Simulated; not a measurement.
# HoO2, PBEsol with spin-orbit coupling: a self-consistent calculation at fixed positions

Program: an electronic-structure code (development build), plane waves with its own PAW datasets. The cell is a known structure type with other elements put in, then strained and with its atoms displaced. It was generated, and needn't be a real material.

## Input

Lengths are in Å, energies in eV and positions fractional. Keys for the starting density, mixing and convergence are left out.

```yaml
crystal:
  lattice:
    - [-0.014062, 2.661844, 2.709307]
    - [2.657791, -0.031107, 2.726351]
    - [2.643302, 2.6644, -0.016618]
  atoms:
    - { symbol: Ho, position: [0.042767, 0.005088, 0.947087], spin: 4, spin_axis: [0.70428, 0.7099, -0.00443] }
    - { symbol: O, position: [0.284149, 0.257321, 0.156252] }
    - { symbol: O, position: [0.737919, 0.733601, 0.825475] }
kpoints:
  mp_grid: { grid: [6, 6, 6], shift: [0.5, 0.0, 0.5] }
magnetization:
  noncollinear: true
  spin_orbit: true
scf:
  occupations: { method: cold, width: 0.0199 }
hamiltonian:
  pseudopotentials: { kind: paw_fr }
  xc: pbesol
basis:
  ecutwfc: 420
```

## Result

- Free energy: -12345.0584 eV per cell, -4115.0195 eV per atom (its zero depends on the PAW datasets)
- Energy extrapolated to zero smearing: -12345.0585 eV per cell
- Valence electrons: 33
- k-points at the start of the run: 216
- Spin: spinor wavefunctions
- Total spin moment of the cell: about (2.2, 3.2, 2.8) μB

Electrons near each atom are the smooth valence density's integral over a sphere (radii in Å: Ho 1.40, O 0.95). The spheres may overlap, only waves up to 11 Å⁻¹ are summed, and the values aren't ionic charges. The spin moments are the program's own, under a smooth weight round each atom that overlaps its neighbours', so an atom can show some of a neighbour's spin and they needn't add up to the total.

| Atom | Electrons | Spin moment (x, y, z), μB |
|---|---|---|
| Ho 1 | 19.02 | 1.80, 2.57, 2.19 |
| O 2 | 5.60 | 0.23, 0.33, 0.31 |
| O 3 | 5.62 | 0.23, 0.34, 0.32 |

Long-wave Fourier components of the smooth valence density, as its integral over the cell times exp(-iG·r), in electrons:

| h k l | d, Å | Re | Im |
|---|---|---|---|
| 0 1 0 | 3.127 | 13.1 | -0.46 |
| 0 0 1 | 3.104 | 17.6 | 4.76 |
| 1 0 0 | 3.101 | 11.9 | -3.54 |
| 1 1 1 | 3.079 | 10.8 | 0.39 |
| 1 1 0 | 2.726 | 3.77 | -3.38 |
| 1 0 1 | 2.678 | 4.63 | 0.88 |
| 0 1 1 | 2.658 | 4.33 | 3.00 |
| 0 1 -1 | 1.923 | 12.9 | -3.27 |
| 1 2 1 | 1.903 | 14.0 | 0.24 |
| 1 0 -1 | 1.903 | 11.5 | -5.46 |
| 2 1 1 | 1.899 | 13.8 | -2.30 |
| 1 -1 0 | 1.897 | 13.9 | -2.56 |
| 1 1 2 | 1.877 | 11.6 | 3.30 |
| 1 2 0 | 1.645 | 7.80 | -2.30 |

This state isn't known to be the ground state. An open f shell has many self-consistent states, and a run often ends in a higher one.
